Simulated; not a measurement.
# HfRh3, PBE: a self-consistent calculation at fixed positions

Program: an electronic-structure code (development build), plane waves with its own PAW datasets. The cell is a known structure type with other elements put in, then strained and with its atoms displaced. It was generated, and needn't be a real material.

## Input

Lengths are in Å, energies in eV and positions fractional. Keys for the starting density, mixing and convergence are left out.

```yaml
crystal:
  lattice:
    - [-0.088381, 3.968364, 0.05458]
    - [3.792865, -0.088381, 0.009098]
    - [1.842885, 1.88386, -4.188628]
  atoms:
    - { symbol: Hf, position: [0.954789, 0.044661, 0.960069] }
    - { symbol: Rh, position: [0.760108, 0.26789, 0.523052] }
    - { symbol: Rh, position: [0.227878, 0.779943, 0.475772] }
    - { symbol: Rh, position: [0.464204, 0.517812, 0.999775] }
kpoints:
  mp_grid: { grid: [5, 5, 4], shift: [0.0, 0.0, 0.0] }
magnetization:
  spin_polarized: false
scf:
  occupations: { method: fermi_dirac }
  lower_state_search: "off"
hamiltonian:
  pseudopotentials: { kind: paw }
  xc: pbe
basis:
  ecutwfc: 420
```

## Result

- Free energy: -34931.6916 eV per cell, -8732.9229 eV per atom (its zero depends on the PAW datasets)
- Energy extrapolated to zero smearing: -34931.6076 eV per cell
- Valence electrons: 77
- k-points at the start of the run: 51
- Spin: not polarised

Electrons near each atom are the smooth valence density's integral over a sphere (radii in Å: Hf 1.40, Rh 1.40). The spheres may overlap, only waves up to 11 Å⁻¹ are summed, and the values aren't ionic charges.

| Atom | Electrons |
|---|---|
| Hf 1 | 24.22 |
| Rh 2 | 16.44 |
| Rh 3 | 16.36 |
| Rh 4 | 16.38 |

Long-wave Fourier components of the smooth valence density, as its integral over the cell times exp(-iG·r), in electrons:

| h k l | d, Å | Re | Im |
|---|---|---|---|
| 0 0 1 | 4.219 | 7.06 | 5.12 |
| 1 0 0 | 3.626 | 9.13 | 2.81 |
| 1 0 1 | 3.551 | -1.33 | 6.84 |
| 0 1 0 | 3.464 | 7.26 | -4.06 |
| 0 1 1 | 3.450 | 9.68 | 0.36 |
| 1 -1 0 | 2.804 | 3.92 | 8.52 |
| 1 1 1 | 2.679 | 6.36 | 7.22 |
| 1 -1 -1 | 2.352 | 37.9 | 10.2 |
| 1 0 -1 | 2.324 | 6.94 | -1.34 |
| 1 -1 1 | 2.319 | 32.8 | 16.0 |
| 1 1 0 | 2.285 | 37.9 | -0.84 |
| 1 0 2 | 2.265 | 8.19 | 8.25 |
| 0 1 -1 | 2.265 | 1.09 | -5.67 |
| 0 1 2 | 2.253 | 1.54 | 4.47 |

This state isn't known to be the ground state.
